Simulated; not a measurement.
# B6Mo2O6N2, a composed functional: a self-consistent calculation at fixed positions

Program: an electronic-structure code (development build), plane waves with its own PAW datasets. The cell is disordered. It was generated, and needn't be a real material.

## Input

Lengths are in Å, energies in eV and positions fractional. Keys for the starting density, mixing and convergence are left out.

```yaml
crystal:
  lattice:
    - [4.855467, -0.173835, 0.022378]
    - [-0.207537, 6.276284, 0.559897]
    - [0.857449, -0.222602, 5.092045]
  atoms:
    - { symbol: B, position: [0.910934, 0.05651, 0.281145] }
    - { symbol: B, position: [0.68662, 0.060645, 0.657412] }
    - { symbol: B, position: [0.099945, 0.284838, 0.478405] }
    - { symbol: B, position: [0.936311, 0.942551, 0.906853] }
    - { symbol: Mo, position: [0.430311, 0.052139, 0.188079] }
    - { symbol: Mo, position: [0.085084, 0.375799, 0.957715] }
    - { symbol: O, position: [0.345891, 0.822246, 0.838718] }
    - { symbol: O, position: [0.48086, 0.71927, 0.431156] }
    - { symbol: O, position: [0.014227, 0.803471, 0.453722] }
    - { symbol: O, position: [0.522216, 0.469728, 0.634811] }
    - { symbol: B, position: [0.462252, 0.447181, 0.269832] }
    - { symbol: B, position: [0.819953, 0.682598, 0.171174] }
    - { symbol: "N", position: [0.280062, 0.0847, 0.690939] }
    - { symbol: "N", position: [0.241753, 0.683418, 0.183373] }
    - { symbol: O, position: [0.691008, 0.750731, 0.690106] }
    - { symbol: O, position: [0.901573, 0.532101, 0.588006] }
kpoints:
  mp_grid: { grid: [4, 3, 4], shift: [0.0, 0.0, 0.0] }
magnetization:
  spin_polarized: false
scf:
  occupations: { method: tetrahedron }
  lower_state_search: "off"
hamiltonian:
  pseudopotentials: { kind: paw }
  xc:
    exchange: { pbe: { weight: 1.0, kappa: 1.276, mu: 0.2145 } }
    correlation: pbe
basis:
  ecutwfc: 420
```

## Result

- Free energy: -14995.9501 eV per cell, -937.2469 eV per atom (its zero depends on the PAW datasets)
- Valence electrons: 92
- k-points at the start of the run: 26
- Spin: not polarised

Electrons near each atom are the smooth valence density's integral over a sphere (radii in Å: B 1.15, Mo 1.40, O 0.95, N 1.02). The spheres may overlap, only waves up to 11 Å⁻¹ are summed, and the values aren't ionic charges.

| Atom | Electrons |
|---|---|
| B 1 | 2.66 |
| B 2 | 2.39 |
| B 3 | 2.51 |
| B 4 | 2.44 |
| Mo 5 | 12.28 |
| Mo 6 | 12.19 |
| O 7 | 5.43 |
| O 8 | 5.46 |
| O 9 | 5.48 |
| O 10 | 5.41 |
| B 11 | 2.45 |
| B 12 | 2.37 |
| N 13 | 4.57 |
| N 14 | 4.54 |
| O 15 | 5.44 |
| O 16 | 5.44 |

Long-wave Fourier components of the smooth valence density, as its integral over the cell times exp(-iG·r), in electrons:

| h k l | d, Å | Re | Im |
|---|---|---|---|
| 0 1 0 | 6.282 | 0.19 | 8.90 |
| 0 0 1 | 5.085 | -3.32 | 1.79 |
| 1 0 0 | 4.772 | -3.36 | -11.0 |
| 0 1 1 | 4.056 | 2.41 | -17.7 |
| 1 -1 0 | 3.947 | -3.75 | 0.65 |
| 0 1 -1 | 3.856 | 3.91 | -3.26 |
| 1 0 1 | 3.830 | -1.26 | -6.70 |
| 1 1 0 | 3.668 | -13.8 | -9.11 |
| 1 -1 1 | 3.303 | -12.6 | 15.5 |
| 1 1 1 | 3.239 | -0.04 | -1.89 |
| 1 0 -1 | 3.211 | 8.44 | -12.6 |
| 0 2 0 | 3.141 | 1.19 | 1.69 |
| 1 -1 -1 | 2.961 | -7.38 | 1.13 |
| 1 1 -1 | 2.766 | -13.7 | 1.77 |

This state isn't known to be the ground state.
